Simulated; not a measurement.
# NbHgS3, a composed functional: a self-consistent calculation at fixed positions

Program: an electronic-structure code (development build), plane waves with its own PAW datasets. The cell is a known structure type with other elements put in, then strained and with its atoms displaced. It was generated, and needn't be a real material.

## Input

Lengths are in Å, energies in eV and positions fractional. Keys for the starting density, mixing and convergence are left out.

```yaml
crystal:
  lattice:
    - [4.664455, -0.023997, 0.001202]
    - [-0.023997, 4.657992, 0.015876]
    - [0.001202, 0.015876, 4.607792]
  atoms:
    - { symbol: Nb, position: [0.033319, 0.999889, 0.022878] }
    - { symbol: Hg, position: [0.502748, 0.468305, 0.509529] }
    - { symbol: S, position: [0.029659, 0.535947, 0.509723] }
    - { symbol: S, position: [0.499801, 0.967025, 0.52488] }
    - { symbol: S, position: [0.529901, 0.544425, 0.981278] }
kpoints:
  mp_grid: { grid: [2, 2, 3], shift: [0, 0, 0] }
magnetization:
  spin_polarized: false
scf:
  occupations: { method: fermi_dirac }
hamiltonian:
  pseudopotentials: { kind: paw }
  xc:
    exchange: pbe
    correlation: pbe
    exx: { coeff: 0.154, omega: 0.323 }
basis:
  ecutwfc: 420
```

## Result

The hybrid ran on the mesh above. Its free energy and density were then corrected to a 4×4×4 mesh, by adding the change that a PBE run showed between the two meshes.

- Free energy: -21069.0705 eV per cell, -4213.8141 eV per atom (its zero depends on the PAW datasets)
- Valence electrons: 51
- k-points at the start of the run: 8
- Spin: not polarised

Electrons near each atom are the smooth valence density's integral over a sphere (radii in Å: Nb 1.40, Hg 1.40, S 1.32). The spheres may overlap, only waves up to 11 Å⁻¹ are summed, and the values aren't ionic charges.

| Atom | Electrons |
|---|---|
| Nb 1 | 10.67 |
| Hg 2 | 19.34 |
| S 3 | 5.47 |
| S 4 | 5.47 |
| S 5 | 5.47 |

Long-wave Fourier components of the smooth valence density, as its integral over the cell times exp(-iG·r), in electrons:

| h k l | d, Å | Re | Im |
|---|---|---|---|
| 1 0 0 | 4.664 | -11.1 | -1.70 |
| 0 1 0 | 4.658 | -10.4 | -0.11 |
| 0 0 1 | 4.608 | -10.9 | 1.02 |
| 1 -1 0 | 3.313 | 17.1 | -3.73 |
| 0 1 1 | 3.287 | 17.2 | 0.37 |
| 1 1 0 | 3.279 | 17.1 | 0.19 |
| 1 0 1 | 3.279 | 17.1 | -3.06 |
| 1 0 -1 | 3.277 | 17.6 | 1.83 |
| 0 1 -1 | 3.264 | 17.3 | 4.09 |
| 1 -1 -1 | 2.696 | 1.04 | 1.38 |
| 1 -1 1 | 2.684 | 0.76 | 0.65 |
| 1 1 1 | 2.678 | 0.22 | -4.91 |
| 1 1 -1 | 2.665 | 0.54 | -4.15 |
| 2 0 0 | 2.332 | 18.2 | -3.35 |

This state isn't known to be the ground state.
